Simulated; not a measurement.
# Ir5Th, PBE: a self-consistent calculation at fixed positions

Program: an electronic-structure code (development build), plane waves with its own PAW datasets. The cell is strained, with displaced atoms. It was generated, and needn't be a real material.

## Input

Lengths are in Å, energies in eV and positions fractional. Keys for the starting density, mixing and convergence are left out.

```yaml
crystal:
  lattice:
    - [5.261164, 0.00105, -0.002861]
    - [-2.629673, 4.649641, -0.086885]
    - [-0.002308, -0.082273, 4.527289]
  atoms:
    - { symbol: Ir, position: [0.334932, 0.643718, 0.009862] }
    - { symbol: Ir, position: [0.641445, 0.326521, 0.968632] }
    - { symbol: Ir, position: [0.520067, 0.018737, 0.481362] }
    - { symbol: Ir, position: [0.518233, 0.484524, 0.463756] }
    - { symbol: Ir, position: [0.98533, 0.46645, 0.52478] }
    - { symbol: Th, position: [0.027842, 0.990859, 0.995988] }
kpoints:
  mp_grid: { grid: [4, 4, 4], shift: [0.5, 0.5, 0.0] }
magnetization:
  spin_polarized: false
scf:
  occupations: { method: cold, width: 0.0122 }
  lower_state_search: "off"
hamiltonian:
  pseudopotentials: { kind: paw }
  xc: pbe
basis:
  ecutwfc: 420
```

## Result

- Free energy: -72911.6540 eV per cell, -12151.9423 eV per atom (its zero depends on the PAW datasets)
- Energy extrapolated to zero smearing: -72911.6540 eV per cell
- Valence electrons: 97
- k-points at the start of the run: 32
- Spin: not polarised

Electrons near each atom are the smooth valence density's integral over a sphere (radii in Å: Ir 1.40, Th 1.40). The spheres may overlap, only waves up to 11 Å⁻¹ are summed, and the values aren't ionic charges.

| Atom | Electrons |
|---|---|
| Ir 1 | 16.02 |
| Ir 2 | 16.22 |
| Ir 3 | 16.16 |
| Ir 4 | 16.22 |
| Ir 5 | 16.15 |
| Th 6 | 8.56 |

Long-wave Fourier components of the smooth valence density, as its integral over the cell times exp(-iG·r), in electrons:

| h k l | d, Å | Re | Im |
|---|---|---|---|
| 0 1 0 | 4.648 | -20.5 | -6.64 |
| 1 0 0 | 4.579 | -21.4 | 2.02 |
| 1 -1 0 | 4.578 | -16.7 | -2.58 |
| 0 0 1 | 4.525 | -5.82 | -0.53 |
| 0 1 -1 | 3.304 | 0.80 | 4.80 |
| 1 0 -1 | 3.250 | 4.55 | -9.81 |
| 1 -1 1 | 3.247 | 9.07 | -3.10 |
| 1 -1 -1 | 3.191 | 5.13 | 3.39 |
| 1 0 1 | 3.188 | 0.62 | -0.94 |
| 0 1 1 | 3.184 | 5.25 | 2.85 |
| 1 1 0 | 2.670 | 11.7 | 1.94 |
| 1 -2 0 | 2.670 | 10.9 | -3.85 |
| 2 -1 0 | 2.631 | 10.9 | 1.68 |
| 1 1 -1 | 2.333 | 22.7 | 3.61 |

This state isn't known to be the ground state.
